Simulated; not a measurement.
# Yb2B2O6, PBE: a self-consistent calculation at fixed positions

Program: an electronic-structure code (development build), plane waves with its own PAW datasets. The cell is strained, with displaced atoms. It was generated, and needn't be a real material.

## Input

Lengths are in Å, energies in eV and positions fractional. Keys for the starting density, mixing and convergence are left out.

```yaml
crystal:
  lattice:
    - [2.468674, 4.211849, -0.054197]
    - [-2.387634, 4.165061, -0.011178]
    - [-0.074525, -2.833991, 5.470463]
  atoms:
    - { symbol: Yb, position: [0.016008, 0.008332, 0.02823] }
    - { symbol: Yb, position: [0.506839, 0.486971, 0.483178] }
    - { symbol: B, position: [0.232305, 0.257649, 0.756308] }
    - { symbol: B, position: [0.745485, 0.756498, 0.238134] }
    - { symbol: O, position: [0.545383, 0.229461, 0.756643] }
    - { symbol: O, position: [0.983668, 0.530978, 0.757628] }
    - { symbol: O, position: [0.25959, 0.982589, 0.752923] }
    - { symbol: O, position: [0.446667, 0.755849, 0.244972] }
    - { symbol: O, position: [0.046344, 0.481458, 0.276235] }
    - { symbol: O, position: [0.765185, 0.028096, 0.271234] }
kpoints:
  mp_grid: { grid: [5, 5, 4], shift: [0.5, 0.0, 0.0] }
magnetization:
  spin_polarized: false
scf:
  occupations: { method: fermi_dirac }
  lower_state_search: "off"
hamiltonian:
  pseudopotentials: { kind: paw }
  xc: pbe
basis:
  ecutwfc: 420
```

## Result

- Free energy: -31317.2493 eV per cell, -3131.7249 eV per atom (its zero depends on the PAW datasets)
- Energy extrapolated to zero smearing: -31316.9992 eV per cell
- Valence electrons: 90
- k-points at the start of the run: 51
- Spin: not polarised

Electrons near each atom are the smooth valence density's integral over a sphere (radii in Å: Yb 1.40, B 1.15, O 0.95). The spheres may overlap, only waves up to 11 Å⁻¹ are summed, and the values aren't ionic charges.

| Atom | Electrons |
|---|---|
| Yb 1 | 22.28 |
| Yb 2 | 22.26 |
| B 3 | 6.18 |
| B 4 | 5.27 |
| O 5 | 5.79 |
| O 6 | 5.99 |
| O 7 | 5.99 |
| O 8 | 5.90 |
| O 9 | 5.92 |
| O 10 | 6.03 |

Long-wave Fourier components of the smooth valence density, as the integral over the cell of the density times exp(-iG·r), in electrons:

| h k l | d, Å | Re | Im |
|---|---|---|---|
| 0 0 1 | 5.448 | -0.86 | -5.61 |
| 1 0 0 | 4.078 | 0.52 | -2.35 |
| 1 1 -1 | 4.071 | -0.24 | 2.89 |
| 0 1 0 | 4.044 | 0.92 | -2.47 |
| 1 0 -1 | 3.796 | 27.4 | -1.38 |
| 1 1 0 | 3.704 | 27.0 | -0.79 |
| 0 1 -1 | 3.700 | 26.1 | 1.67 |
| 1 1 -2 | 2.947 | 41.2 | 1.07 |
| 0 1 1 | 2.928 | 40.1 | -0.09 |
| 1 0 1 | 2.908 | 37.2 | -4.17 |
| 0 0 2 | 2.724 | 2.29 | 0.98 |
| 1 0 -2 | 2.617 | 0.32 | 6.94 |
| 0 1 -2 | 2.562 | -2.37 | 6.66 |
| 1 1 1 | 2.558 | 0.19 | -9.14 |

This state isn't known to be the ground state.
